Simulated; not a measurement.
# Fe9Cd3, PBE +U: a self-consistent calculation at fixed positions

Program: an electronic-structure code (development build), plane waves with its own PAW datasets. The cell is a known structure type with other elements put in, then strained and with its atoms displaced. It was generated, and needn't be a real material.

## Input

Lengths are in Å, energies in eV and positions fractional. Keys for the starting density, mixing and convergence are left out.

```yaml
crystal:
  lattice:
    - [4.754611, 0.089561, -0.072818]
    - [-2.299743, 4.174943, -0.094345]
    - [-2.467534, 1.121106, 8.084289]
  atoms:
    - { symbol: Fe, position: [0.641004, 0.43297, 0.245126] }
    - { symbol: Fe, position: [0.594427, 0.909503, 0.229848] }
    - { symbol: Fe, position: [0.109958, 0.36902, 0.248914] }
    - { symbol: Fe, position: [0.421425, 0.566864, 0.747262] }
    - { symbol: Fe, position: [0.940227, 0.591312, 0.754329] }
    - { symbol: Fe, position: [0.375613, 0.096779, 0.725341] }
    - { symbol: Fe, position: [0.386599, 0.671997, 0.010814] }
    - { symbol: Fe, position: [0.70939, 0.356315, 0.003389] }
    - { symbol: Cd, position: [0.990036, 0.947505, 0.004836] }
    - { symbol: Fe, position: [0.486593, 0.516437, 0.494137] }
    - { symbol: Cd, position: [0.17039, 0.875665, 0.429563] }
    - { symbol: Cd, position: [0.933891, 0.153585, 0.602605] }
kpoints:
  mp_grid: { grid: [5, 4, 3], shift: [0.5, 0.5, 0.5] }
magnetization:
  spin_polarized: false
scf:
  occupations: { method: fermi_dirac, width: 0.0297 }
  lower_state_search: "off"
hamiltonian:
  pseudopotentials: { kind: paw }
  xc: pbe
  hubbard:
    projectors: all-electron-ortho-atomic
    sites: [{ species: Fe, l: d, u_eff: 1.93 }]
basis:
  ecutwfc: 420
```

## Result

- Free energy: -65060.7230 eV per cell, -5421.7269 eV per atom (its zero depends on the PAW datasets)
- Energy extrapolated to zero smearing: -65060.6846 eV per cell
- Valence electrons: 204
- k-points at the start of the run: 30
- Spin: not polarised

Electrons near each atom are the smooth valence density's integral over a sphere (radii in Å: Fe 1.40, Cd 1.40). The spheres may overlap, only waves up to 11 Å⁻¹ are summed, and the values aren't ionic charges.

| Atom | Electrons |
|---|---|
| Fe 1 | 16.07 |
| Fe 2 | 16.11 |
| Fe 3 | 16.09 |
| Fe 4 | 16.23 |
| Fe 5 | 16.00 |
| Fe 6 | 16.32 |
| Fe 7 | 16.09 |
| Fe 8 | 16.00 |
| Cd 9 | 18.88 |
| Fe 10 | 15.96 |
| Cd 11 | 18.95 |
| Cd 12 | 19.20 |

Eigenvalues of the Hubbard occupation matrices (for one spin):

- Fe 1 3d: 0.65 0.66 0.69 0.76 0.76
- Fe 2 3d: 0.61 0.67 0.69 0.71 0.83
- Fe 3 3d: 0.59 0.64 0.71 0.74 0.83
- Fe 4 3d: 0.63 0.66 0.69 0.73 0.80
- Fe 5 3d: 0.63 0.67 0.69 0.72 0.81
- Fe 6 3d: 0.64 0.67 0.69 0.74 0.81
- Fe 7 3d: 0.65 0.66 0.69 0.72 0.79
- Fe 8 3d: 0.64 0.66 0.69 0.73 0.80
- Fe 10 3d: 0.60 0.65 0.72 0.77 0.81

Long-wave Fourier components of the smooth valence density, as its integral over the cell times exp(-iG·r), in electrons:

| h k l | d, Å | Re | Im |
|---|---|---|---|
| 0 0 1 | 8.078 | 2.26 | 0.70 |
| 0 1 0 | 4.192 | -14.5 | 2.99 |
| 1 0 0 | 4.104 | -6.33 | -5.08 |
| 1 0 -1 | 4.040 | -11.9 | 9.95 |
| 0 0 2 | 4.039 | -8.40 | -13.4 |
| 1 -1 -1 | 4.016 | -17.7 | -3.88 |
| 0 1 1 | 3.906 | -4.07 | 6.00 |
| 1 -1 0 | 3.869 | 11.2 | 0.18 |
| 0 1 -1 | 3.560 | -4.41 | 8.02 |
| 1 -1 -2 | 3.374 | -6.66 | 0.06 |
| 1 0 1 | 3.368 | 6.82 | 21.4 |
| 1 0 -2 | 3.265 | -0.27 | -0.21 |
| 1 -1 1 | 3.127 | 2.49 | 3.06 |
| 0 1 2 | 3.089 | -0.82 | 6.88 |

This state isn't known to be the ground state.
